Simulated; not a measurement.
# ZrTe, LDA: a self-consistent calculation at fixed positions

Program: an electronic-structure code (development build), plane waves with its own PAW datasets. The cell matches entry 1541211 of the Crystallography Open Database, at 1.011 times its volume per atom.

## Input

Lengths are in Å, energies in eV and positions fractional. Keys for the starting density, mixing and convergence are left out.

```yaml
crystal:
  lattice:
    - [3.77670199, 0.0, 0.0]
    - [-1.88835099, 3.27071626, 0.0]
    - [0.0, 0.0, 3.87606247]
  atoms:
    - { symbol: Zr, position: [0.0, 0.0, 0.0] }
    - { symbol: Te, position: [0.3333, 0.6667, 0.5] }
kpoints:
  mp_grid: { grid: [6, 6, 5], shift: [0.0, 0.0, 0.0] }
magnetization:
  spin_polarized: false
scf:
  occupations: { method: fermi_dirac, width: 0.0785 }
  lower_state_search: "off"
hamiltonian:
  pseudopotentials: { kind: paw }
  xc: lda
basis:
  ecutwfc: 420
```

## Result

- Free energy: -10906.6778 eV per cell, -5453.3389 eV per atom (its zero depends on the PAW datasets)
- Energy extrapolated to zero smearing: -10906.6749 eV per cell
- Valence electrons: 28
- k-points at the start of the run: 39
- Spin: not polarised

Electrons near each atom are the smooth valence density's integral over a sphere (radii in Å: Zr 1.40, Te 1.40). The spheres may overlap, only waves up to 11 Å⁻¹ are summed, and the values aren't ionic charges.

| Atom | Electrons |
|---|---|
| Zr 1 | 10.04 |
| Te 2 | 14.35 |

Long-wave Fourier components of the smooth valence density, as its integral over the cell times exp(-iG·r), in electrons:

| h k l | d, Å | Re | Im |
|---|---|---|---|
| 0 0 1 | 3.876 | -3.71 | 0.00 |
| 1 -1 0 | 3.271 | 1.40 | 8.68 |
| 0 1 0 | 3.271 | 1.40 | 8.69 |
| 1 0 0 | 3.271 | 1.40 | -8.69 |
| 1 -1 1 | 2.500 | 8.53 | -6.83 |
| 1 -1 -1 | 2.500 | 8.53 | -6.83 |
| 0 1 1 | 2.500 | 8.52 | -6.84 |
| 0 1 -1 | 2.500 | 8.52 | -6.84 |
| 1 0 1 | 2.500 | 8.52 | 6.84 |
| 1 0 -1 | 2.500 | 8.52 | 6.84 |
| 0 0 2 | 1.938 | 8.70 | 0.00 |
| 1 -2 0 | 1.888 | 8.36 | 0.00 |
| 2 -1 0 | 1.888 | 8.36 | 0.00 |
| 1 1 0 | 1.888 | 8.36 | 0.00 |

This state isn't known to be the ground state.
